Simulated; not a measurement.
# CoS2Ca, PBE0: a self-consistent calculation at fixed positions

Program: an electronic-structure code (development build), plane waves with its own PAW datasets. The cell is a known structure type with other elements put in, at an estimated volume. It was generated, and needn't be a real material.

## Input

Lengths are in Å, energies in eV and positions fractional. Keys for the starting density, mixing and convergence are left out.

```yaml
crystal:
  lattice:
    - [1.85655886, 3.21565079, 0.0]
    - [-1.85655886, 3.21565079, 0.0]
    - [0.0, 0.0, 6.46787348]
  atoms:
    - { symbol: Co, position: [0.0, 0.0, 0.0], spin: 3.0 }
    - { symbol: S, position: [0.3333, 0.3334, 0.2247] }
    - { symbol: S, position: [0.6667, 0.6666, 0.7753] }
    - { symbol: Ca, position: [0.0, 0.0, 0.5] }
kpoints:
  mp_grid: { grid: [6, 6, 3], shift: [0, 0, 0] }
magnetization:
  spin_polarized: true
scf:
  occupations: { method: fermi_dirac }
hamiltonian:
  pseudopotentials: { kind: paw }
  xc: pbe0
basis:
  ecutwfc: 420
```

## Result

- Free energy: -8753.3380 eV per cell, -2188.3345 eV per atom (its zero depends on the PAW datasets)
- Energy extrapolated to zero smearing: -8753.3380 eV per cell
- Valence electrons: 39
- k-points at the start of the run: 34
- Spin: collinear
- Total spin moment of the cell: about 3.0 μB

Electrons near each atom are the smooth valence density's integral over a sphere (radii in Å: Co 1.39, S 1.32, Ca 1.40). The spheres may overlap, only waves up to 11 Å⁻¹ are summed, and the values aren't ionic charges. The spin moments are the program's own, from other spheres that don't overlap.

| Atom | Electrons | Spin moment, μB |
|---|---|---|
| Co 1 | 15.94 | 2.67 |
| S 2 | 5.44 | 0.10 |
| S 3 | 5.44 | 0.10 |
| Ca 4 | 8.50 | 0.02 |

Long-wave Fourier components of the smooth valence density, as its integral over the cell times exp(-iG·r), in electrons:

| h k l | d, Å | Re | Im |
|---|---|---|---|
| 0 0 1 | 6.468 | 8.81 | 0.00 |
| 0 0 2 | 3.234 | 12.9 | 0.00 |
| 0 1 0 | 3.216 | 15.8 | 0.00 |
| 1 0 0 | 3.216 | 15.8 | 0.00 |
| 1 1 0 | 3.216 | 15.8 | 0.00 |
| 0 1 1 | 2.879 | 2.09 | 0.00 |
| 0 1 -1 | 2.879 | 10.6 | 0.00 |
| 1 0 1 | 2.879 | 2.08 | 0.00 |
| 1 0 -1 | 2.879 | 10.6 | 0.00 |
| 1 1 1 | 2.879 | 10.6 | 0.00 |
| 1 1 -1 | 2.879 | 2.13 | 0.00 |
| 0 1 2 | 2.280 | 15.5 | 0.00 |
| 0 1 -2 | 2.280 | 16.8 | 0.00 |
| 1 0 2 | 2.280 | 15.5 | 0.00 |

This state isn't known to be the ground state. A hybrid can settle in a wrong state on a partly filled d or f shell, so these values are doubtful.
